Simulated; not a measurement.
# Cu4Pt4Ce2, PBE: a self-consistent calculation at fixed positions

Program: an electronic-structure code (development build), plane waves with its own PAW datasets. The cell is a known structure type with other elements put in, at an estimated volume. It was generated, and needn't be a real material.

## Input

Lengths are in Å, energies in eV and positions fractional. Keys for the starting density, mixing and convergence are left out.

```yaml
crystal:
  lattice:
    - [4.24039973, 0.0, 0.0]
    - [0.0, 4.24039973, 0.0]
    - [0.0, 0.0, 9.61286758]
  atoms:
    - { symbol: Cu, position: [0.0, 0.0, 0.5] }
    - { symbol: Cu, position: [0.5, 0.5, 0.5] }
    - { symbol: Pt, position: [0.0, 0.0, 0.0] }
    - { symbol: Pt, position: [0.5, 0.5, 0.0] }
    - { symbol: Pt, position: [0.0, 0.5, 0.6337] }
    - { symbol: Pt, position: [0.5, 0.0, 0.3663] }
    - { symbol: Cu, position: [0.0, 0.5, 0.8739] }
    - { symbol: Cu, position: [0.5, 0.0, 0.1261] }
    - { symbol: Ce, position: [0.0, 0.5, 0.2451] }
    - { symbol: Ce, position: [0.5, 0.0, 0.7549] }
kpoints:
  mp_grid: { grid: [4, 4, 2], shift: [0.0, 0.0, 0.5] }
magnetization:
  spin_polarized: true
scf:
  occupations: { method: fermi_dirac }
hamiltonian:
  pseudopotentials: { kind: paw }
  xc: pbe
basis:
  ecutwfc: 420
```

## Result

- Free energy: -89748.2416 eV per cell, -8974.8242 eV per atom (its zero depends on the PAW datasets)
- Energy extrapolated to zero smearing: -89748.0220 eV per cell
- Valence electrons: 172
- k-points at the start of the run: 6
- Spin: collinear
- Total spin moment of the cell: about 1.1 μB

Electrons near each atom are the smooth valence density's integral over a sphere (radii in Å: Cu 1.40, Pt 1.40, Ce 1.40). The spheres may overlap, only waves up to 11 Å⁻¹ are summed, and the values aren't ionic charges. The spin moments are the program's own, from other spheres that don't overlap.

| Atom | Electrons | Spin moment, μB |
|---|---|---|
| Cu 1 | 18.88 | -0.01 |
| Cu 2 | 18.88 | -0.01 |
| Pt 3 | 17.16 | -0.02 |
| Pt 4 | 17.16 | -0.02 |
| Pt 5 | 17.23 | -0.02 |
| Pt 6 | 17.23 | -0.02 |
| Cu 7 | 19.29 | -0.01 |
| Cu 8 | 19.29 | -0.01 |
| Ce 9 | 9.26 | 0.57 |
| Ce 10 | 9.26 | 0.57 |

Long-wave Fourier components of the smooth valence density, as its integral over the cell times exp(-iG·r), in electrons:

| h k l | d, Å | Re | Im |
|---|---|---|---|
| 0 0 1 | 9.613 | 1.03 | 0.00 |
| 0 0 2 | 4.806 | 43.6 | 0.00 |
| 0 1 1 | 3.880 | 0.00 | -29.6 |
| 0 1 -1 | 3.880 | 0.00 | 29.6 |
| 1 0 1 | 3.880 | 0.00 | 29.6 |
| 1 0 -1 | 3.880 | 0.00 | -29.6 |
| 0 0 3 | 3.204 | -10.8 | 0.00 |
| 0 1 2 | 3.180 | 0.00 | -6.47 |
| 0 1 -2 | 3.180 | 0.00 | 6.47 |
| 1 0 2 | 3.180 | 0.00 | 6.47 |
| 1 0 -2 | 3.180 | 0.00 | -6.47 |
| 1 1 0 | 2.998 | -9.03 | 0.00 |
| 1 -1 0 | 2.998 | -9.03 | 0.00 |
| 1 1 1 | 2.862 | -14.2 | 0.00 |

This state isn't known to be the ground state. An open f shell has many self-consistent states, and a run often ends in a higher one.
